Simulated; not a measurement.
# ScB12, PBE: a self-consistent calculation at fixed positions

Program: an electronic-structure code (development build), plane waves with its own PAW datasets. The cell is strained, with displaced atoms. It was generated, and needn't be a real material.

## Input

Lengths are in Å, energies in eV and positions fractional. Keys for the starting density, mixing and convergence are left out.

```yaml
crystal:
  lattice:
    - [-0.02708, 3.474872, 3.536025]
    - [3.569742, -0.066233, 3.575177]
    - [3.574929, 3.519212, -0.071421]
  atoms:
    - { symbol: Sc, position: [0.004854, 0.997911, 0.998085] }
    - { symbol: B, position: [0.833206, 0.510238, 0.500441] }
    - { symbol: B, position: [0.833073, 0.503241, 0.168442] }
    - { symbol: B, position: [0.500946, 0.83121, 0.169666] }
    - { symbol: B, position: [0.500139, 0.831234, 0.497785] }
    - { symbol: B, position: [0.161236, 0.504043, 0.499478] }
    - { symbol: B, position: [0.50383, 0.157068, 0.499887] }
    - { symbol: B, position: [0.503892, 0.156491, 0.835725] }
    - { symbol: B, position: [0.166312, 0.505855, 0.833998] }
    - { symbol: B, position: [0.170512, 0.838233, 0.497004] }
    - { symbol: B, position: [0.503014, 0.501246, 0.837756] }
    - { symbol: B, position: [0.495482, 0.498886, 0.170056] }
    - { symbol: B, position: [0.835609, 0.166035, 0.502012] }
kpoints:
  mp_grid: { grid: [5, 4, 4], shift: [0.5, 0.5, 0.0] }
magnetization:
  spin_polarized: false
scf:
  occupations: { method: fermi_dirac }
  lower_state_search: "off"
hamiltonian:
  pseudopotentials: { kind: paw }
  xc: pbe
basis:
  ecutwfc: 420
```

## Result

- Free energy: -4008.2503 eV per cell, -308.3269 eV per atom (its zero depends on the PAW datasets)
- Energy extrapolated to zero smearing: -4008.2313 eV per cell
- Valence electrons: 47
- k-points at the start of the run: 40
- Spin: not polarised

Electrons near each atom are the smooth valence density's integral over a sphere (radii in Å: Sc 1.40, B 1.15). The spheres may overlap, only waves up to 11 Å⁻¹ are summed, and the values aren't ionic charges.

| Atom | Electrons |
|---|---|
| Sc 1 | 9.77 |
| B 2 | 3.89 |
| B 3 | 3.81 |
| B 4 | 3.89 |
| B 5 | 3.96 |
| B 6 | 3.83 |
| B 7 | 3.78 |
| B 8 | 3.73 |
| B 9 | 3.76 |
| B 10 | 3.87 |
| B 11 | 3.80 |
| B 12 | 3.84 |
| B 13 | 3.78 |

Long-wave Fourier components of the smooth valence density, as its integral over the cell times exp(-iG·r), in electrons:

| h k l | d, Å | Re | Im |
|---|---|---|---|
| 0 0 1 | 4.167 | 1.81 | -0.06 |
| 0 1 0 | 4.160 | 2.06 | 0.56 |
| 1 0 0 | 4.098 | 1.89 | -0.15 |
| 1 1 1 | 4.057 | 2.14 | 0.16 |
| 1 1 0 | 3.590 | 6.96 | -0.23 |
| 0 1 1 | 3.586 | 7.04 | 0.14 |
| 1 0 1 | 3.529 | 6.86 | -0.07 |
| 0 1 -1 | 2.557 | 2.04 | -0.20 |
| 1 0 -1 | 2.549 | 2.16 | -0.33 |
| 1 2 1 | 2.525 | 1.84 | -0.06 |
| 1 -1 0 | 2.523 | 1.99 | -0.19 |
| 1 1 2 | 2.507 | 2.16 | 0.05 |
| 2 1 1 | 2.478 | 2.19 | -0.12 |
| 1 1 -1 | 2.184 | 6.93 | -0.04 |

This state isn't known to be the ground state.
